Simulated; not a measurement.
# N2AgO2C2, a composed functional: a self-consistent calculation at fixed positions

Program: an electronic-structure code (development build), plane waves with its own PAW datasets. The cell is a crystal's, with a point defect. It was generated, and needn't be a real material.

## Input

Lengths are in Å, energies in eV and positions fractional. Keys for the starting density, mixing and convergence are left out.

```yaml
crystal:
  lattice:
    - [5.148379, -0.090873, 0.072556]
    - [-0.1058, 6.428817, -0.109075]
    - [0.045286, -0.058474, 3.540381]
  atoms:
    - { symbol: "N", position: [0.790223, 0.244634, 0.235451] }
    - { symbol: "N", position: [0.194395, 0.742801, 0.760801] }
    - { symbol: Ag, position: [0.005607, 0.997016, 0.996912] }
    - { symbol: O, position: [0.369404, 0.248571, 0.457117] }
    - { symbol: O, position: [0.630652, 0.747754, 0.557726] }
    - { symbol: C, position: [0.570664, 0.246597, 0.320389] }
    - { symbol: C, position: [0.430909, 0.740255, 0.662283] }
kpoints:
  mp_grid: { grid: [4, 3, 5], shift: [0.5, 0.0, 0.0] }
magnetization:
  spin_polarized: false
scf:
  occupations: { method: fermi_dirac }
  lower_state_search: "off"
hamiltonian:
  pseudopotentials: { kind: paw }
  xc:
    exchange: { pbe: { weight: 1.0, kappa: 1.003, mu: 0.2754 } }
    correlation: lda
basis:
  ecutwfc: 420
```

## Result

- Free energy: -10156.0160 eV per cell, -1450.8594 eV per atom (its zero depends on the PAW datasets)
- Energy extrapolated to zero smearing: -10155.9341 eV per cell
- Valence electrons: 49
- k-points at the start of the run: 30
- Spin: not polarised

Electrons near each atom are the smooth valence density's integral over a sphere (radii in Å: N 1.02, Ag 1.40, O 0.95, C 1.06). The spheres may overlap, only waves up to 11 Å⁻¹ are summed, and the values aren't ionic charges.

| Atom | Electrons |
|---|---|
| N 1 | 5.42 |
| N 2 | 5.19 |
| Ag 3 | 17.95 |
| O 4 | 6.10 |
| O 5 | 6.19 |
| C 6 | 6.06 |
| C 7 | 5.97 |

Long-wave Fourier components of the smooth valence density, as its integral over the cell times exp(-iG·r), in electrons:

| h k l | d, Å | Re | Im |
|---|---|---|---|
| 0 1 0 | 6.423 | 16.7 | 0.24 |
| 1 0 0 | 5.145 | 6.04 | -0.43 |
| 1 -1 0 | 4.083 | 12.2 | -0.90 |
| 1 1 0 | 3.952 | 17.3 | 0.48 |
| 0 0 1 | 3.538 | 3.01 | 0.54 |
| 0 2 0 | 3.212 | -7.80 | -0.65 |
| 0 1 -1 | 3.143 | 26.8 | 0.32 |
| 0 1 1 | 3.057 | -0.71 | -0.11 |
| 1 0 1 | 2.951 | 26.1 | 0.20 |
| 1 0 -1 | 2.880 | 13.8 | -0.54 |
| 1 -2 0 | 2.766 | 19.3 | -1.29 |
| 1 -1 1 | 2.730 | 3.24 | 0.10 |
| 1 2 0 | 2.684 | 18.7 | 0.14 |
| 1 1 -1 | 2.636 | 14.0 | 0.10 |

This state isn't known to be the ground state.
